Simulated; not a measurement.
# Cr6N6, a composed functional: a self-consistent calculation at fixed positions

Program: an electronic-structure code (development build), plane waves with its own PAW datasets. The cell is a slab in vacuum. It was generated, and needn't be a real material.

## Input

Lengths are in Å, energies in eV and positions fractional. Keys for the starting density, mixing and convergence are left out.

```yaml
crystal:
  lattice:
    - [2.976312, 0.0, 0.0]
    - [1.490444, -2.576767, 0.0]
    - [0.0, 0.0, 27.138507]
  atoms:
    - { symbol: Cr, position: [0.122738, 0.090783, 0.017844] }
    - { symbol: Cr, position: [0.441141, 0.471879, 0.118018] }
    - { symbol: Cr, position: [0.773943, 0.732361, 0.204712] }
    - { symbol: Cr, position: [0.137512, 0.114801, 0.294896] }
    - { symbol: Cr, position: [0.411906, 0.424055, 0.380916] }
    - { symbol: Cr, position: [0.777179, 0.774454, 0.48251] }
    - { symbol: "N", position: [0.772339, 0.745279, 0.066778] }
    - { symbol: "N", position: [0.099659, 0.16914, 0.157033] }
    - { symbol: "N", position: [0.414272, 0.40846, 0.248487] }
    - { symbol: "N", position: [0.750109, 0.807288, 0.339478] }
    - { symbol: "N", position: [0.059696, 0.112496, 0.435312] }
    - { symbol: "N", position: [0.406199, 0.4937, 0.518269] }
kpoints:
  mp_grid: { grid: [7, 7, 1], shift: [0.0, 0.0, 0.0] }
magnetization:
  spin_polarized: false
scf:
  occupations: { method: methfessel_paxton, width: 0.0435 }
  lower_state_search: "off"
hamiltonian:
  pseudopotentials: { kind: paw }
  xc: { exchange: slater, correlation: pbe }
basis:
  ecutwfc: 420
```

## Result

- Free energy: -21990.1177 eV per cell, -1832.5098 eV per atom (its zero depends on the PAW datasets)
- Energy extrapolated to zero smearing: -21990.1169 eV per cell
- Valence electrons: 114
- k-points at the start of the run: 25
- Spin: not polarised

Electrons near each atom are the smooth valence density's integral over a sphere (radii in Å: Cr 1.40, N 1.02). The spheres may overlap, only waves up to 11 Å⁻¹ are summed, and the values aren't ionic charges.

| Atom | Electrons |
|---|---|
| Cr 1 | 13.13 |
| Cr 2 | 13.95 |
| Cr 3 | 13.96 |
| Cr 4 | 13.98 |
| Cr 5 | 13.78 |
| Cr 6 | 14.10 |
| N 7 | 4.69 |
| N 8 | 4.92 |
| N 9 | 4.86 |
| N 10 | 4.91 |
| N 11 | 4.70 |
| N 12 | 4.66 |

Long-wave Fourier components of the smooth valence density, as its integral over the cell times exp(-iG·r), in electrons:

| h k l | d, Å | Re | Im |
|---|---|---|---|
| 0 0 1 | 27.139 | -4.75 | -65.4 |
| 0 0 2 | 13.569 | 8.28 | -1.52 |
| 0 0 3 | 9.046 | -4.63 | -16.1 |
| 0 0 4 | 6.785 | 10.5 | -2.57 |
| 0 0 5 | 5.428 | -4.43 | -4.46 |
| 0 0 6 | 4.523 | 15.8 | -2.41 |
| 0 0 7 | 3.877 | -3.10 | -5.16 |
| 0 0 8 | 3.392 | 16.5 | -2.15 |
| 0 0 9 | 3.015 | -0.98 | -7.68 |
| 0 0 10 | 2.714 | 20.8 | -3.19 |
| 1 1 0 | 2.578 | -4.05 | -1.73 |
| 0 1 0 | 2.577 | -2.89 | 0.70 |
| 1 0 0 | 2.576 | -0.31 | -3.19 |
| 1 1 1 | 2.567 | 4.08 | -8.08 |

This state isn't known to be the ground state.
